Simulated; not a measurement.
# GaTiFe2, revPBE +U: a self-consistent calculation at fixed positions

Program: an electronic-structure code (development build), plane waves with its own PAW datasets. The cell is strained, with displaced atoms. It was generated, and needn't be a real material.

## Input

Lengths are in Å, energies in eV and positions fractional. Keys for the starting density, mixing and convergence are left out.

```yaml
crystal:
  lattice:
    - [0.026513, 2.976633, 2.901778]
    - [2.855285, 0.039388, 2.888903]
    - [2.850268, 2.958741, 0.044406]
  atoms:
    - { symbol: Ga, position: [0.998972, 0.006135, 0.959377] }
    - { symbol: Ti, position: [0.498334, 0.500713, 0.511327] }
    - { symbol: Fe, position: [0.242345, 0.256267, 0.223304] }
    - { symbol: Fe, position: [0.721068, 0.774135, 0.767405] }
kpoints:
  mp_grid: { grid: [5, 5, 5], shift: [0.5, 0.0, 0.5] }
magnetization:
  spin_polarized: false
scf:
  occupations: { method: fermi_dirac }
  lower_state_search: "off"
hamiltonian:
  pseudopotentials: { kind: paw }
  xc: revpbe
  hubbard:
    projectors: all-electron-ortho-atomic
    sites:
      - { species: Fe, l: d, u_eff: 5.7 }
      - { species: Ti, l: d, u_eff: 2.25 }
basis:
  ecutwfc: 420
```

## Result

- Free energy: -15245.7844 eV per cell, -3811.4461 eV per atom (its zero depends on the PAW datasets)
- Energy extrapolated to zero smearing: -15245.7311 eV per cell
- Valence electrons: 57
- k-points at the start of the run: 63
- Spin: not polarised

Electrons near each atom are the smooth valence density's integral over a sphere (radii in Å: Ga 1.40, Ti 1.40, Fe 1.40). The spheres may overlap, only waves up to 11 Å⁻¹ are summed, and the values aren't ionic charges.

| Atom | Electrons |
|---|---|
| Ga 1 | 12.68 |
| Ti 2 | 11.36 |
| Fe 3 | 16.22 |
| Fe 4 | 16.20 |

Eigenvalues of the Hubbard occupation matrices (for one spin):

- Ti 2 3d: 0.20 0.22 0.32 0.33 0.38
- Fe 3 3d: 0.31 0.55 0.88 0.89 0.90
- Fe 4 3d: 0.32 0.54 0.89 0.89 0.90

Long-wave Fourier components of the smooth valence density, as the integral over the cell of the density times exp(-iG·r), in electrons:

| h k l | d, Å | Re | Im |
|---|---|---|---|
| 1 1 1 | 3.374 | -1.65 | 2.53 |
| 1 0 0 | 3.333 | 0.11 | -0.20 |
| 0 1 0 | 3.315 | 3.10 | -0.47 |
| 0 0 1 | 3.306 | 4.84 | 3.09 |
| 1 0 1 | 2.947 | -6.71 | -1.39 |
| 1 1 0 | 2.873 | -6.57 | -0.68 |
| 0 1 1 | 2.839 | -6.19 | 2.83 |
| 2 1 1 | 2.078 | 29.2 | 4.20 |
| 1 1 2 | 2.052 | 27.7 | 3.87 |
| 1 -1 0 | 2.038 | 28.5 | 3.93 |
| 0 1 -1 | 2.037 | 28.5 | -3.85 |
| 1 2 1 | 2.030 | 28.4 | 0.16 |
| 1 0 -1 | 2.008 | 27.9 | 0.10 |
| 2 1 2 | 1.782 | 4.43 | 4.01 |

This state isn't known to be the ground state. Spin polarisation was switched off, and a magnetic state may lie much lower.
